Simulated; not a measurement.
# S6Sc4, a composed functional: a self-consistent calculation at fixed positions

Program: an electronic-structure code (development build), plane waves with its own PAW datasets. The cell is a known structure type with other elements put in, at an estimated volume. It was generated, and needn't be a real material. It carries a charge of +2 e.

## Input

Lengths are in Å, energies in eV and positions fractional. Keys for the starting density, mixing and convergence are left out.

```yaml
crystal:
  lattice:
    - [3.036711, -2.07383, -5.36419]
    - [-3.036711, 5.751115, 0.0]
    - [3.927562, 2.07383, 5.36419]
  atoms:
    - { symbol: S, position: [0.5, 0.95, 0.75] }
    - { symbol: S, position: [0.8, 0.55, 0.75] }
    - { symbol: S, position: [0.2, 0.25, 0.75] }
    - { symbol: S, position: [0.5, 0.05, 0.25] }
    - { symbol: S, position: [0.2, 0.45, 0.25] }
    - { symbol: S, position: [0.8, 0.75, 0.25] }
    - { symbol: Sc, position: [0.7, 0.35, 0.05] }
    - { symbol: Sc, position: [0.3, 0.15, 0.45] }
    - { symbol: Sc, position: [0.3, 0.65, 0.95] }
    - { symbol: Sc, position: [0.7, 0.85, 0.55] }
kpoints:
  mp_grid: { grid: [2, 2, 2], shift: [0, 0, 0] }
magnetization:
  spin_polarized: false
scf:
  occupations: { method: fermi_dirac }
hamiltonian:
  pseudopotentials: { kind: paw }
  xc: { exchange: pbe, correlation: pbe, exx: { coeff: 0.157 } }
total_charge: 2
basis:
  ecutwfc: 420
```

## Result

The hybrid ran on the mesh above. Its free energy and density were then corrected to a 4×4×3 mesh, by adding the change that a PBE run showed between the two meshes.

- Free energy: -13990.7893 eV per cell, -1399.0789 eV per atom (its zero depends on the PAW datasets)
- Valence electrons: 78
- k-points at the start of the run: 4
- Spin: not polarised

Electrons near each atom are the smooth valence density's integral over a sphere (radii in Å: S 1.32, Sc 1.40). The spheres may overlap, only waves up to 11 Å⁻¹ are summed, and the values aren't ionic charges.

| Atom | Electrons |
|---|---|
| S 1 | 5.28 |
| S 2 | 5.28 |
| S 3 | 5.28 |
| S 4 | 5.28 |
| S 5 | 5.28 |
| S 6 | 5.28 |
| Sc 7 | 9.37 |
| Sc 8 | 9.37 |
| Sc 9 | 9.37 |
| Sc 10 | 9.37 |

Long-wave Fourier components of the smooth valence density, as the integral over the cell of the density times exp(-iG·r), in electrons:

| h k l | d, Å | Re | Im |
|---|---|---|---|
| 0 1 -1 | 4.744 | -13.6 | 0.00 |
| 1 -1 -1 | 4.744 | -13.6 | 0.00 |
| 1 0 0 | 4.744 | -13.6 | 0.00 |
| 1 0 -2 | 3.467 | -19.7 | 0.00 |
| 1 -1 1 | 3.467 | -19.7 | 0.00 |
| 0 1 1 | 3.467 | -19.7 | 0.00 |
| 1 -2 0 | 3.252 | 17.9 | 0.00 |
| 1 1 -1 | 3.252 | 17.9 | 0.00 |
| 2 -1 -1 | 3.252 | 17.9 | 0.00 |
| 0 0 2 | 2.933 | 4.65 | 0.00 |
| 1 1 -2 | 2.844 | 11.8 | 0.00 |
| 1 -2 1 | 2.844 | -11.8 | 0.00 |
| 2 -1 -2 | 2.844 | -11.8 | 0.00 |
| 1 -2 -1 | 2.844 | 11.8 | 0.00 |

This state isn't known to be the ground state.
